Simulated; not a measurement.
# Be4F6C2, PBE: a self-consistent calculation at fixed positions

Program: an electronic-structure code (development build), plane waves with its own PAW datasets. The cell is a known structure type with other elements put in, then strained and with its atoms displaced. It was generated, and needn't be a real material.

## Input

Lengths are in Å, energies in eV and positions fractional. Keys for the starting density, mixing and convergence are left out.

```yaml
crystal:
  lattice:
    - [-0.004874, 4.375566, 0.04815]
    - [5.109591, -2.193471, 0.013038]
    - [-1.898661, 2.132831, -5.184491]
  atoms:
    - { symbol: Be, position: [0.053551, 0.833624, 0.715248] }
    - { symbol: Be, position: [0.925287, 0.169569, 0.311167] }
    - { symbol: Be, position: [0.348546, 0.477218, 0.749764] }
    - { symbol: Be, position: [0.647873, 0.526687, 0.248923] }
    - { symbol: F, position: [0.348404, 0.178851, 0.010418] }
    - { symbol: F, position: [0.1813, 0.795727, 0.001813] }
    - { symbol: F, position: [0.622149, 0.786764, 0.998441] }
    - { symbol: F, position: [0.826709, 0.217729, 0.006816] }
    - { symbol: F, position: [0.671349, 0.988638, 0.659894] }
    - { symbol: F, position: [0.385956, 0.012238, 0.324495] }
    - { symbol: C, position: [0.611447, 0.138178, 0.902261] }
    - { symbol: C, position: [0.369813, 0.883412, 0.119542] }
kpoints:
  mp_grid: { grid: [5, 4, 4], shift: [0.0, 0.5, 0.5] }
magnetization:
  spin_polarized: false
scf:
  occupations: { method: fermi_dirac }
  lower_state_search: "off"
hamiltonian:
  pseudopotentials: { kind: paw }
  xc: pbe
basis:
  ecutwfc: 420
```

## Result

- Free energy: -5683.9440 eV per cell, -473.6620 eV per atom (its zero depends on the PAW datasets)
- Energy extrapolated to zero smearing: -5683.8914 eV per cell
- Valence electrons: 58
- k-points at the start of the run: 40
- Spin: not polarised

Electrons near each atom are the smooth valence density's integral over a sphere (radii in Å: Be 1.31, F 0.96, C 1.06). The spheres may overlap, only waves up to 11 Å⁻¹ are summed, and the values aren't ionic charges.

| Atom | Electrons |
|---|---|
| Be 1 | 1.46 |
| Be 2 | 1.47 |
| Be 3 | 1.55 |
| Be 4 | 1.56 |
| F 5 | 7.23 |
| F 6 | 7.34 |
| F 7 | 7.07 |
| F 8 | 7.23 |
| F 9 | 6.92 |
| F 10 | 7.20 |
| C 11 | 7.86 |
| C 12 | 8.69 |

Long-wave Fourier components of the smooth valence density, as its integral over the cell times exp(-iG·r), in electrons:

| h k l | d, Å | Re | Im |
|---|---|---|---|
| 0 0 1 | 5.194 | 22.7 | -1.21 |
| 0 1 0 | 4.786 | 22.3 | -0.02 |
| 0 1 -1 | 4.358 | 3.87 | 0.88 |
| 1 0 0 | 3.925 | -13.0 | 0.39 |
| 1 -1 1 | 3.895 | -12.1 | 0.14 |
| 1 -1 0 | 3.580 | -13.0 | 0.31 |
| 1 0 1 | 3.516 | -10.4 | -0.14 |
| 0 1 1 | 3.032 | 3.63 | -0.72 |
| 1 0 -1 | 2.850 | 6.08 | -3.09 |
| 1 -1 2 | 2.796 | 5.28 | -0.77 |
| 0 1 -2 | 2.714 | -1.16 | 1.15 |
| 1 -2 1 | 2.689 | -3.03 | -1.14 |
| 1 1 0 | 2.681 | -5.64 | -1.28 |
| 0 0 2 | 2.597 | 14.5 | -1.63 |

This state isn't known to be the ground state.
